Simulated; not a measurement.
# BaS, a composed functional: a self-consistent calculation at fixed positions

Program: an electronic-structure code (development build), plane waves with its own PAW datasets. The cell matches entry 9008600 of the Crystallography Open Database, at 1.015 times its volume per atom.

## Input

Lengths are in Å, energies in eV and positions fractional. Keys for the starting density, mixing and convergence are left out.

```yaml
crystal:
  lattice:
    - [0.0, 3.210082, 3.210082]
    - [3.210082, 0.0, 3.210082]
    - [3.210082, 3.210082, 0.0]
  atoms:
    - { symbol: Ba, position: [0.0, 0.0, 0.0] }
    - { symbol: S, position: [0.5, 0.5, 0.5] }
kpoints:
  mp_grid: { grid: [5, 5, 5], shift: [0.0, 0.0, 0.0] }
magnetization:
  spin_polarized: false
scf:
  occupations: { method: gaussian, width: 0.0187 }
  lower_state_search: "off"
hamiltonian:
  pseudopotentials: { kind: paw }
  xc: { exchange: r2scan, correlation: pbe }
basis:
  ecutwfc: 500
```

## Result

- Free energy: -6874.7618 eV per cell, -3437.3809 eV per atom (its zero depends on the PAW datasets)
- Energy extrapolated to zero smearing: -6874.7618 eV per cell
- Valence electrons: 16
- k-points at the start of the run: 10
- Spin: not polarised

Electrons near each atom are the smooth valence density's integral over a sphere (radii in Å: Ba 1.40, S 1.32). The spheres may overlap, only waves up to 11 Å⁻¹ are summed, and the values aren't ionic charges.

| Atom | Electrons |
|---|---|
| Ba 1 | 7.35 |
| S 2 | 5.36 |

Long-wave Fourier components of the smooth valence density, as its integral over the cell times exp(-iG·r), in electrons:

| h k l | d, Å | Re | Im |
|---|---|---|---|
| 0 0 1 | 3.707 | 1.03 | 0.00 |
| 0 1 0 | 3.707 | 1.03 | 0.00 |
| 1 0 0 | 3.707 | 1.03 | 0.00 |
| 1 1 1 | 3.707 | 1.03 | 0.00 |
| 0 1 1 | 3.210 | 6.93 | 0.00 |
| 1 0 1 | 3.210 | 6.93 | 0.00 |
| 1 1 0 | 3.210 | 6.93 | 0.00 |
| 0 1 -1 | 2.270 | 2.94 | 0.00 |
| 1 0 -1 | 2.270 | 2.94 | 0.00 |
| 1 1 2 | 2.270 | 2.94 | 0.00 |
| 1 2 1 | 2.270 | 2.94 | 0.00 |
| 1 -1 0 | 2.270 | 2.94 | 0.00 |
| 2 1 1 | 2.270 | 2.94 | 0.00 |
| 0 1 2 | 1.936 | 0.23 | 0.00 |

This state isn't known to be the ground state.
